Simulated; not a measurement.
# Sr2O2Ni, a composed functional: a self-consistent calculation at fixed positions

Program: an electronic-structure code (development build), plane waves with its own PAW datasets. The cell is a known structure type with other elements put in, at an estimated volume. It was generated, and needn't be a real material.

## Input

Lengths are in Å, energies in eV and positions fractional. Keys for the starting density, mixing and convergence are left out.

```yaml
crystal:
  lattice:
    - [0.0, 3.869946, 0.0]
    - [3.869946, 0.0, 0.0]
    - [1.934973, 1.934973, -6.105895]
  atoms:
    - { symbol: Sr, position: [0.3451, 0.3451, 0.3098] }
    - { symbol: Sr, position: [0.6549, 0.6549, 0.6902] }
    - { symbol: O, position: [0.1273, 0.1273, 0.7454] }
    - { symbol: O, position: [0.8727, 0.8727, 0.2546] }
    - { symbol: Ni, position: [0.0, 0.0, 0.0], spin: 2.0 }
kpoints:
  mp_grid: { grid: [3, 3, 2], shift: [0, 0, 0] }
magnetization:
  spin_polarized: true
scf:
  occupations: { method: fermi_dirac, width: 0.0169 }
hamiltonian:
  pseudopotentials: { kind: paw }
  xc:
    exchange: pbe
    correlation: pbe
    exx: { coeff: 0.323, omega: 0.26 }
basis:
  ecutwfc: 420
```

## Result

The hybrid ran on the mesh above. Its free energy and density were then corrected to a 5×5×3 mesh, by adding the change that a PBE run showed between the two meshes.

- Free energy: -14068.6073 eV per cell, -2813.7215 eV per atom (its zero depends on the PAW datasets)
- Valence electrons: 50
- k-points at the start of the run: 8
- Spin: collinear, with every site's spin moment under 0.01 μB

Electrons near each atom are the smooth valence density's integral over a sphere (radii in Å: Sr 1.40, O 0.95, Ni 1.38). The spheres may overlap, only waves up to 11 Å⁻¹ are summed, and the values aren't ionic charges.

| Atom | Electrons |
|---|---|
| Sr 1 | 8.03 |
| Sr 2 | 8.03 |
| O 3 | 5.89 |
| O 4 | 5.89 |
| Ni 5 | 20.10 |

Long-wave Fourier components of the smooth valence density, as its integral over the cell times exp(-iG·r), in electrons:

| h k l | d, Å | Re | Im |
|---|---|---|---|
| 0 0 1 | 6.106 | 10.7 | 0.00 |
| 0 1 0 | 3.689 | 15.5 | 0.00 |
| 0 1 1 | 3.689 | 15.5 | 0.00 |
| 1 0 0 | 3.689 | 15.5 | 0.00 |
| 1 0 1 | 3.689 | 15.5 | 0.00 |
| 0 0 2 | 3.053 | -2.30 | 0.00 |
| 0 1 2 | 2.805 | 15.1 | 0.00 |
| 0 1 -1 | 2.805 | 15.1 | 0.00 |
| 1 0 2 | 2.805 | 15.1 | 0.00 |
| 1 0 -1 | 2.805 | 15.1 | 0.00 |
| 1 1 1 | 2.736 | 29.7 | 0.00 |
| 1 -1 0 | 2.736 | 29.7 | 0.00 |
| 1 1 0 | 2.497 | 9.21 | 0.00 |
| 1 1 2 | 2.497 | 9.21 | 0.00 |

This state isn't known to be the ground state.
